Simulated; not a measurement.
# Sc2Ga2, r2SCAN: a self-consistent calculation at fixed positions

Program: an electronic-structure code (development build), plane waves with its own PAW datasets. The cell is a known structure type with other elements put in, then strained and with its atoms displaced. It was generated, and needn't be a real material.

## Input

Lengths are in Å, energies in eV and positions fractional. Keys for the starting density, mixing and convergence are left out.

```yaml
crystal:
  lattice:
    - [3.66991, -8.6e-05, 0.000842]
    - [-1.83503, 3.178621, -0.001001]
    - [0.001376, -0.001094, 5.997758]
  atoms:
    - { symbol: Sc, position: [0.988446, 0.939203, 0.970994] }
    - { symbol: Sc, position: [0.996074, 0.930894, 0.475678] }
    - { symbol: Ga, position: [0.292339, 0.578098, 0.24549] }
    - { symbol: Ga, position: [0.683196, 0.274034, 0.741487] }
kpoints:
  mp_grid: { grid: [6, 6, 3], shift: [0.0, 0.0, 0.0] }
magnetization:
  spin_polarized: false
scf:
  occupations: { method: cold, width: 0.0225 }
  lower_state_search: "off"
hamiltonian:
  pseudopotentials: { kind: paw }
  xc: r2scan
basis:
  ecutwfc: 500
```

## Result

- Free energy: -11860.1927 eV per cell, -2965.0482 eV per atom (its zero depends on the PAW datasets)
- Energy extrapolated to zero smearing: -11860.1926 eV per cell
- Valence electrons: 48
- k-points at the start of the run: 56
- Spin: not polarised

Electrons near each atom are the smooth valence density's integral over a sphere (radii in Å: Sc 1.40, Ga 1.40). The spheres may overlap, only waves up to 11 Å⁻¹ are summed, and the values aren't ionic charges.

| Atom | Electrons |
|---|---|
| Sc 1 | 9.93 |
| Sc 2 | 9.96 |
| Ga 3 | 12.38 |
| Ga 4 | 12.41 |

Long-wave Fourier components of the smooth valence density, as its integral over the cell times exp(-iG·r), in electrons:

| h k l | d, Å | Re | Im |
|---|---|---|---|
| 0 0 1 | 5.998 | -0.34 | 0.26 |
| 0 1 0 | 3.179 | 2.47 | 0.38 |
| 1 -1 0 | 3.178 | 2.39 | -0.56 |
| 1 0 0 | 3.178 | 7.00 | 0.16 |
| 0 0 2 | 2.999 | -6.25 | 2.69 |
| 1 -1 1 | 2.809 | 13.7 | -4.18 |
| 0 1 -1 | 2.809 | -12.7 | -6.32 |
| 1 0 1 | 2.809 | -16.4 | -1.45 |
| 0 1 1 | 2.808 | 12.7 | 6.82 |
| 1 0 -1 | 2.808 | 16.6 | 0.74 |
| 1 -1 -1 | 2.808 | -12.7 | 6.20 |
| 1 -1 2 | 2.182 | 16.8 | -2.70 |
| 0 1 -2 | 2.182 | 17.2 | 3.98 |
| 1 0 2 | 2.181 | 13.7 | 4.24 |

This state isn't known to be the ground state.
